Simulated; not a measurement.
# Th2Ba4Cu4S10, a composed functional: a self-consistent calculation at fixed positions

Program: an electronic-structure code (development build), plane waves with its own PAW datasets. The cell is strained, with displaced atoms. It was generated, and needn't be a real material.

## Input

Lengths are in Å, energies in eV and positions fractional. Keys for the starting density, mixing and convergence are left out.

```yaml
crystal:
  lattice:
    - [0.162031, 8.266239, -0.01959]
    - [6.649301, -1.93309, 0.017773]
    - [-2.635226, 2.033522, -8.539617]
  atoms:
    - { symbol: Th, position: [0.998444, 0.990749, 0.999151] }
    - { symbol: Th, position: [0.495785, 0.003138, 0.003012] }
    - { symbol: Ba, position: [0.083025, 0.659242, 0.300775] }
    - { symbol: Ba, position: [0.58508, 0.661098, 0.30653] }
    - { symbol: Ba, position: [0.408625, 0.34018, 0.69246] }
    - { symbol: Ba, position: [0.914021, 0.338496, 0.685886] }
    - { symbol: Cu, position: [0.283717, 0.814771, 0.701442] }
    - { symbol: Cu, position: [0.774951, 0.814103, 0.698788] }
    - { symbol: Cu, position: [0.225789, 0.193455, 0.299579] }
    - { symbol: Cu, position: [0.722025, 0.188249, 0.306148] }
    - { symbol: S, position: [0.075948, 0.98594, 0.692684] }
    - { symbol: S, position: [0.574571, 0.984151, 0.683636] }
    - { symbol: S, position: [0.429769, 0.017331, 0.31017] }
    - { symbol: S, position: [0.925415, 0.018935, 0.316797] }
    - { symbol: S, position: [0.190098, 0.704883, 0.943615] }
    - { symbol: S, position: [0.685908, 0.704093, 0.934733] }
    - { symbol: S, position: [0.310959, 0.297355, 0.061777] }
    - { symbol: S, position: [0.807754, 0.286074, 0.063754] }
    - { symbol: S, position: [0.249475, 0.500377, 0.502932] }
    - { symbol: S, position: [0.747732, 0.49721, 0.499844] }
kpoints:
  mp_grid: { grid: [3, 3, 2], shift: [0.5, 0.0, 0.5] }
magnetization:
  spin_polarized: false
scf:
  occupations: { method: fermi_dirac }
  lower_state_search: "off"
hamiltonian:
  pseudopotentials: { kind: paw }
  xc:
    exchange: { pbe: { weight: 1.0, kappa: 0.565, mu: 0.1424 } }
    correlation: pbe
basis:
  ecutwfc: 420
```

## Result

- Free energy: -84857.9092 eV per cell, -4242.8955 eV per atom (its zero depends on the PAW datasets)
- Energy extrapolated to zero smearing: -84857.9079 eV per cell
- Valence electrons: 200
- k-points at the start of the run: 9
- Spin: not polarised

Electrons near each atom are the smooth valence density's integral over a sphere (radii in Å: Th 1.40, Ba 1.40, Cu 1.40, S 1.32). The spheres may overlap, only waves up to 11 Å⁻¹ are summed, and the values aren't ionic charges.

| Atom | Electrons |
|---|---|
| Th 1 | 8.59 |
| Th 2 | 8.61 |
| Ba 3 | 7.35 |
| Ba 4 | 7.35 |
| Ba 5 | 7.36 |
| Ba 6 | 7.36 |
| Cu 7 | 18.63 |
| Cu 8 | 18.62 |
| Cu 9 | 18.62 |
| Cu 10 | 18.69 |
| S 11 | 5.39 |
| S 12 | 5.39 |
| S 13 | 5.41 |
| S 14 | 5.39 |
| S 15 | 5.39 |
| S 16 | 5.37 |
| S 17 | 5.38 |
| S 18 | 5.38 |
| S 19 | 5.44 |
| S 20 | 5.45 |

Long-wave Fourier components of the smooth valence density, as the integral over the cell of the density times exp(-iG·r), in electrons:

| h k l | d, Å | Re | Im |
|---|---|---|---|
| 0 0 1 | 8.530 | -14.0 | -0.16 |
| 1 0 0 | 7.901 | -1.60 | -0.11 |
| 0 1 0 | 6.376 | 33.3 | -0.48 |
| 1 0 1 | 6.260 | 0.40 | -2.12 |
| 0 1 -1 | 6.055 | 59.8 | 0.66 |
| 1 -1 1 | 5.679 | -0.39 | -1.11 |
| 1 -1 0 | 5.541 | -0.14 | 1.02 |
| 1 0 -1 | 5.423 | 0.39 | -1.28 |
| 1 1 0 | 4.533 | -0.94 | 0.59 |
| 0 1 1 | 4.499 | -39.4 | 2.50 |
| 0 0 2 | 4.265 | -47.7 | -0.15 |
| 1 1 -1 | 4.242 | -1.41 | 0.18 |
| 1 -1 2 | 4.191 | -0.22 | -0.40 |
| 0 1 -2 | 4.172 | -35.5 | -0.66 |

This state isn't known to be the ground state.
